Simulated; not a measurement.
# V2As2O8Li2, a composed functional: a self-consistent calculation at fixed positions

Program: an electronic-structure code (development build), plane waves with its own PAW datasets. The cell is a known structure type with other elements put in, at an estimated volume. It was generated, and needn't be a real material.

## Input

Lengths are in Å, energies in eV and positions fractional. Keys for the starting density, mixing and convergence are left out.

```yaml
crystal:
  lattice:
    - [2.862577, 4.380253, 0.0]
    - [2.862577, -4.380253, 0.0]
    - [0.0, 0.0, -6.345449]
  atoms:
    - { symbol: V, position: [0.851, 0.149, 0.75] }
    - { symbol: V, position: [0.149, 0.851, 0.25] }
    - { symbol: As, position: [0.5, 0.5, 0.0] }
    - { symbol: As, position: [0.5, 0.5, 0.5] }
    - { symbol: O, position: [0.7335, 0.7717, 0.75] }
    - { symbol: O, position: [0.2665, 0.2283, 0.25] }
    - { symbol: O, position: [0.7717, 0.7335, 0.25] }
    - { symbol: O, position: [0.2283, 0.2665, 0.75] }
    - { symbol: O, position: [0.2584, 0.7416, 0.4686] }
    - { symbol: O, position: [0.7416, 0.2584, 0.9686] }
    - { symbol: O, position: [0.7416, 0.2584, 0.5314] }
    - { symbol: O, position: [0.2584, 0.7416, 0.0314] }
    - { symbol: Li, position: [0.1641, 0.8359, 0.75] }
    - { symbol: Li, position: [0.8359, 0.1641, 0.25] }
kpoints:
  mp_grid: { grid: [4, 4, 3], shift: [0.5, 0.5, 0.0] }
magnetization:
  spin_polarized: false
scf:
  occupations: { method: fermi_dirac, width: 0.0382 }
  lower_state_search: "off"
hamiltonian:
  pseudopotentials: { kind: paw }
  xc: { exchange: r2scan, correlation: pbe }
basis:
  ecutwfc: 500
```

## Result

- Free energy: -20523.6673 eV per cell, -1465.9762 eV per atom (its zero depends on the PAW datasets)
- Energy extrapolated to zero smearing: -20523.6385 eV per cell
- Valence electrons: 110
- k-points at the start of the run: 12
- Spin: not polarised

Electrons near each atom are the smooth valence density's integral over a sphere (radii in Å: V 1.40, As 1.40, O 0.95, Li 1.40). The spheres may overlap, only waves up to 11 Å⁻¹ are summed, and the values aren't ionic charges.

| Atom | Electrons |
|---|---|
| V 1 | 14.45 |
| V 2 | 14.45 |
| As 3 | 13.89 |
| As 4 | 13.89 |
| O 5 | 5.75 |
| O 6 | 5.75 |
| O 7 | 5.75 |
| O 8 | 5.75 |
| O 9 | 5.80 |
| O 10 | 5.80 |
| O 11 | 5.80 |
| O 12 | 5.80 |
| Li 13 | 3.24 |
| Li 14 | 3.24 |

Long-wave Fourier components of the smooth valence density, as its integral over the cell times exp(-iG·r), in electrons:

| h k l | d, Å | Re | Im |
|---|---|---|---|
| 0 1 0 | 4.793 | -10.6 | 0.00 |
| 1 0 0 | 4.793 | -10.6 | 0.00 |
| 1 -1 0 | 4.380 | 15.1 | 0.00 |
| 0 1 1 | 3.824 | 15.7 | 0.00 |
| 0 1 -1 | 3.824 | -15.7 | 0.00 |
| 1 0 1 | 3.824 | -15.7 | 0.00 |
| 1 0 -1 | 3.824 | 15.7 | 0.00 |
| 1 -1 1 | 3.605 | -18.2 | 0.00 |
| 1 -1 -1 | 3.605 | 18.2 | 0.00 |
| 0 0 2 | 3.173 | -1.77 | 0.00 |
| 1 1 0 | 2.863 | 38.7 | 0.00 |
| 0 1 2 | 2.646 | -30.0 | 0.00 |
| 0 1 -2 | 2.646 | -30.0 | 0.00 |
| 1 0 2 | 2.646 | -30.0 | 0.00 |

This state isn't known to be the ground state.
